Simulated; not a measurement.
# Nb3Ni3Si3, PBE0: a self-consistent calculation at fixed positions

Program: an electronic-structure code (development build), plane waves with its own PAW datasets. The cell is a known structure type with other elements put in, at an estimated volume. It was generated, and needn't be a real material.

## Input

Lengths are in Å, energies in eV and positions fractional. Keys for the starting density, mixing and convergence are left out.

```yaml
crystal:
  lattice:
    - [6.242117, 0.0, 0.0]
    - [-3.121058, 5.405833, 0.0]
    - [0.0, 0.0, 3.456708]
  atoms:
    - { symbol: Nb, position: [0.589, 0.0, 0.5] }
    - { symbol: Nb, position: [0.411, 0.411, 0.5] }
    - { symbol: Nb, position: [0.0, 0.589, 0.5] }
    - { symbol: Ni, position: [0.242, 0.0, 0.0] }
    - { symbol: Ni, position: [0.758, 0.758, 0.0] }
    - { symbol: Ni, position: [0.0, 0.242, 0.0] }
    - { symbol: Si, position: [0.3333, 0.6667, 0.0] }
    - { symbol: Si, position: [0.6667, 0.3333, 0.0] }
    - { symbol: Si, position: [0.0, 0.0, 0.5] }
kpoints:
  mp_grid: { grid: [2, 2, 3], shift: [0, 0, 0] }
magnetization:
  spin_polarized: false
scf:
  occupations: { method: fermi_dirac }
hamiltonian:
  pseudopotentials: { kind: paw }
  xc: pbe0
basis:
  ecutwfc: 420
```

## Result

The hybrid ran on the mesh above. Its free energy and density were then corrected to a 4×4×5 mesh, by adding the change that a PBE run showed between the two meshes.

- Free energy: -33090.4715 eV per cell, -3676.7191 eV per atom (its zero depends on the PAW datasets)
- Valence electrons: 105
- k-points at the start of the run: 6
- Spin: not polarised

Electrons near each atom are the smooth valence density's integral over a sphere (radii in Å: Nb 1.40, Ni 1.38, Si 1.40). The spheres may overlap, only waves up to 11 Å⁻¹ are summed, and the values aren't ionic charges.

| Atom | Electrons |
|---|---|
| Nb 1 | 11.47 |
| Nb 2 | 11.48 |
| Nb 3 | 11.47 |
| Ni 4 | 18.29 |
| Ni 5 | 18.29 |
| Ni 6 | 18.29 |
| Si 7 | 4.11 |
| Si 8 | 4.11 |
| Si 9 | 4.26 |

Long-wave Fourier components of the smooth valence density, as the integral over the cell of the density times exp(-iG·r), in electrons:

| h k l | d, Å | Re | Im |
|---|---|---|---|
| 0 1 0 | 5.406 | 10.8 | -0.01 |
| 1 0 0 | 5.406 | 10.8 | -0.01 |
| 1 -1 0 | 5.406 | 10.8 | 0.00 |
| 0 0 1 | 3.457 | 21.7 | 0.00 |
| 1 1 0 | 3.121 | -17.7 | -12.6 |
| 1 -2 0 | 3.121 | -17.7 | -12.6 |
| 2 -1 0 | 3.121 | -17.7 | 12.6 |
| 0 1 1 | 2.912 | 17.3 | 0.02 |
| 0 1 -1 | 2.912 | 17.3 | 0.02 |
| 1 0 1 | 2.912 | 17.3 | 0.02 |
| 1 0 -1 | 2.912 | 17.3 | 0.02 |
| 1 -1 1 | 2.912 | 17.3 | 0.00 |
| 1 -1 -1 | 2.912 | 17.3 | 0.00 |
| 0 2 0 | 2.703 | -1.80 | 0.00 |

This state isn't known to be the ground state. Spin polarisation was switched off, and a magnetic state may lie much lower.
